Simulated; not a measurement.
# Cu5Y, HSE06: a self-consistent calculation at fixed positions

Program: an electronic-structure code (development build), plane waves with its own PAW datasets. The cell is a known structure type with other elements put in, then strained and with its atoms displaced. It was generated, and needn't be a real material.

## Input

Lengths are in Å, energies in eV and positions fractional. Keys for the starting density, mixing and convergence are left out.

```yaml
crystal:
  lattice:
    - [2.590028, 4.567005, 0.079998]
    - [-2.382996, 4.447475, -0.00552]
    - [0.071294, 0.035848, 4.24422]
  atoms:
    - { symbol: Cu, position: [0.50826, 0.492413, 0.474427], spin: 1.0 }
    - { symbol: Cu, position: [0.505979, 0.956948, 0.470976], spin: 1.0 }
    - { symbol: Cu, position: [0.019481, 0.474663, 0.480438], spin: 1.0 }
    - { symbol: "Y", position: [0.045113, 0.959715, 0.042402] }
    - { symbol: Cu, position: [0.37461, 0.269053, 0.984619], spin: 1.0 }
    - { symbol: Cu, position: [0.678131, 0.655203, 0.986741], spin: 1.0 }
kpoints:
  mp_grid: { grid: [2, 3, 3], shift: [0, 0, 0] }
magnetization:
  spin_polarized: true
scf:
  occupations: { method: fermi_dirac }
hamiltonian:
  pseudopotentials: { kind: paw }
  xc: hse06
basis:
  ecutwfc: 420
```

## Result

The hybrid ran on the mesh above. Its free energy and density were then corrected to a 4×4×4 mesh, by adding the change that a PBE run showed between the two meshes.

- Free energy: -36972.5749 eV per cell, -6162.0958 eV per atom (its zero depends on the PAW datasets)
- Valence electrons: 106
- k-points at the start of the run: 10
- Spin: collinear, with every site's spin moment under 0.01 μB

Electrons near each atom are the smooth valence density's integral over a sphere (radii in Å: Cu 1.40, Y 1.40). The spheres may overlap, only waves up to 11 Å⁻¹ are summed, and the values aren't ionic charges.

| Atom | Electrons |
|---|---|
| Cu 1 | 18.65 |
| Cu 2 | 18.79 |
| Cu 3 | 18.66 |
| Y 4 | 8.77 |
| Cu 5 | 18.66 |
| Cu 6 | 18.71 |

Long-wave Fourier components of the smooth valence density, as its integral over the cell times exp(-iG·r), in electrons:

| h k l | d, Å | Re | Im |
|---|---|---|---|
| 1 1 0 | 4.503 | -27.6 | -6.17 |
| 1 0 0 | 4.438 | -28.8 | 0.54 |
| 0 1 0 | 4.266 | -21.3 | 0.10 |
| 0 0 1 | 4.242 | -9.08 | -6.60 |
| 1 0 1 | 3.125 | 2.21 | 2.25 |
| 1 1 1 | 3.112 | 2.11 | 1.77 |
| 1 1 -1 | 3.064 | 3.65 | 3.43 |
| 0 1 -1 | 3.041 | 8.86 | -1.39 |
| 1 0 -1 | 3.010 | 3.04 | 1.50 |
| 0 1 1 | 2.976 | 10.8 | -2.60 |
| 2 1 0 | 2.624 | 17.4 | 0.73 |
| 1 2 0 | 2.518 | 16.8 | 4.42 |
| 1 -1 0 | 2.483 | 14.8 | -5.71 |
| 2 1 1 | 2.263 | 41.2 | -4.87 |

This state isn't known to be the ground state.
